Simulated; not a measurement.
# Fe6Se8, r2SCAN: a self-consistent calculation at fixed positions

Program: an electronic-structure code (development build), plane waves with its own PAW datasets. The cell is a known structure type with other elements put in, then strained and with its atoms displaced. It was generated, and needn't be a real material.

## Input

Lengths are in Å, energies in eV and positions fractional. Keys for the starting density, mixing and convergence are left out.

```yaml
crystal:
  lattice:
    - [0.020863, 5.145616, 5.135343]
    - [5.138232, 0.012065, 5.144141]
    - [5.158589, 5.17477, -0.008292]
  atoms:
    - { symbol: Fe, position: [0.153442, 0.124877, 0.103672] }
    - { symbol: Fe, position: [0.879589, 0.882454, 0.872481] }
    - { symbol: Fe, position: [0.484142, 0.51427, 0.499485] }
    - { symbol: Fe, position: [0.012743, 0.477879, 0.504734] }
    - { symbol: Fe, position: [0.491385, 0.501683, 0.032269] }
    - { symbol: Fe, position: [0.519784, 0.980736, 0.51423] }
    - { symbol: Se, position: [0.255436, 0.265939, 0.237188] }
    - { symbol: Se, position: [0.251621, 0.773043, 0.741731] }
    - { symbol: Se, position: [0.238381, 0.25262, 0.751336] }
    - { symbol: Se, position: [0.734711, 0.259637, 0.750969] }
    - { symbol: Se, position: [0.724339, 0.279869, 0.222119] }
    - { symbol: Se, position: [0.721354, 0.771041, 0.731699] }
    - { symbol: Se, position: [0.240969, 0.760626, 0.236881] }
    - { symbol: Se, position: [0.743747, 0.796214, 0.235406] }
kpoints:
  mp_grid: { grid: [3, 3, 3], shift: [0.5, 0.0, 0.5] }
magnetization:
  spin_polarized: false
scf:
  occupations: { method: fermi_dirac }
  lower_state_search: "off"
hamiltonian:
  pseudopotentials: { kind: paw }
  xc: r2scan
basis:
  ecutwfc: 500
```

## Result

- Free energy: -70736.8186 eV per cell, -5052.6299 eV per atom (its zero depends on the PAW datasets)
- Energy extrapolated to zero smearing: -70736.5316 eV per cell
- Valence electrons: 224
- k-points at the start of the run: 14
- Spin: not polarised

Electrons near each atom are the smooth valence density's integral over a sphere (radii in Å: Fe 1.40, Se 1.40). The spheres may overlap, only waves up to 11 Å⁻¹ are summed, and the values aren't ionic charges.

| Atom | Electrons |
|---|---|
| Fe 1 | 16.19 |
| Fe 2 | 16.12 |
| Fe 3 | 15.34 |
| Fe 4 | 15.44 |
| Fe 5 | 15.82 |
| Fe 6 | 15.83 |
| Se 7 | 15.14 |
| Se 8 | 15.15 |
| Se 9 | 15.25 |
| Se 10 | 15.07 |
| Se 11 | 15.13 |
| Se 12 | 15.19 |
| Se 13 | 15.20 |
| Se 14 | 15.14 |

Long-wave Fourier components of the smooth valence density, as its integral over the cell times exp(-iG·r), in electrons:

| h k l | d, Å | Re | Im |
|---|---|---|---|
| 0 0 1 | 5.963 | -3.64 | 0.65 |
| 1 1 1 | 5.951 | 18.7 | -2.22 |
| 0 1 0 | 5.932 | -4.09 | 0.14 |
| 1 0 0 | 5.919 | -15.6 | -3.95 |
| 1 0 1 | 5.154 | -0.74 | 2.10 |
| 1 1 0 | 5.144 | -0.97 | 1.82 |
| 0 1 1 | 5.138 | 2.27 | 1.18 |
| 1 1 2 | 3.653 | -25.4 | -4.61 |
| 0 1 -1 | 3.647 | 24.6 | -11.3 |
| 1 2 1 | 3.635 | -23.2 | 7.86 |
| 1 0 -1 | 3.635 | 24.7 | -5.37 |
| 2 1 1 | 3.635 | -25.4 | 11.0 |
| 1 -1 0 | 3.624 | 25.0 | 7.36 |
| 1 0 2 | 3.116 | -30.1 | 6.20 |

This state isn't known to be the ground state.
